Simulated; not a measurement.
# Er2N2, r2SCAN: a self-consistent calculation at fixed positions

Program: an electronic-structure code (development build), plane waves with its own PAW datasets. The cell is a known structure type with other elements put in, at an estimated volume. It was generated, and needn't be a real material.

## Input

Lengths are in Å, energies in eV and positions fractional. Keys for the starting density, mixing and convergence are left out.

```yaml
crystal:
  lattice:
    - [2.420486, 4.840972, 2.420486]
    - [2.420486, 0.0, 2.420486]
    - [-2.420486, 0.0, 2.420486]
  atoms:
    - { symbol: Er, position: [0.0, 0.0, 0.0], spin: 3.0 }
    - { symbol: Er, position: [0.5, 0.0, 0.5], spin: -3.0 }
    - { symbol: "N", position: [0.0, 0.5, 0.5], spin: 0.0 }
    - { symbol: "N", position: [0.5, 0.5, 0.0], spin: 0.0 }
kpoints:
  mp_grid: { grid: [4, 6, 5], shift: [0.0, 0.0, 0.0] }
magnetization:
  spin_polarized: true
scf:
  occupations: { method: tetrahedron }
hamiltonian:
  pseudopotentials: { kind: paw }
  xc: r2scan
basis:
  ecutwfc: 500
```

## Result

- Free energy: -24976.7401 eV per cell, -6244.1850 eV per atom (its zero depends on the PAW datasets)
- Valence electrons: 54
- k-points at the start of the run: 62 (the crystal's symmetry wasn't imposed)
- Spin: collinear
- Total spin moment of the cell: about 0.0 μB

Electrons near each atom are the smooth valence density's integral over a sphere (radii in Å: Er 1.40, N 1.02). The spheres may overlap, only waves up to 11 Å⁻¹ are summed, and the values aren't ionic charges. The spin moments are the program's own, from other spheres that don't overlap.

| Atom | Electrons | Spin moment, μB |
|---|---|---|
| Er 1 | 19.99 | 2.96 |
| Er 2 | 19.99 | -2.96 |
| N 3 | 4.89 | -0.01 |
| N 4 | 4.89 | 0.01 |

Long-wave Fourier components of the smooth valence density, as its integral over the cell times exp(-iG·r), in electrons:

| h k l | d, Å | Re | Im |
|---|---|---|---|
| 0 1 0 | 2.795 | 20.8 | 0.00 |
| 1 0 1 | 2.795 | 20.8 | 0.00 |
| 1 0 -1 | 2.795 | 20.8 | 0.00 |
| 2 1 0 | 2.795 | 20.8 | 0.00 |
| 1 1 1 | 2.421 | 30.2 | 0.00 |
| 1 1 -1 | 2.421 | 30.2 | 0.00 |
| 2 0 0 | 2.421 | 30.2 | 0.00 |
| 0 0 2 | 1.712 | 19.2 | 0.00 |
| 1 -1 1 | 1.712 | 19.3 | 0.00 |
| 1 -1 -1 | 1.712 | 19.3 | 0.00 |
| 2 2 0 | 1.712 | 19.3 | 0.00 |
| 3 1 1 | 1.712 | 19.3 | 0.00 |
| 3 1 -1 | 1.712 | 19.3 | 0.00 |
| 2 1 2 | 1.460 | 10.7 | 0.00 |

This state isn't known to be the ground state. An open f shell has many self-consistent states, and a run often ends in a higher one.
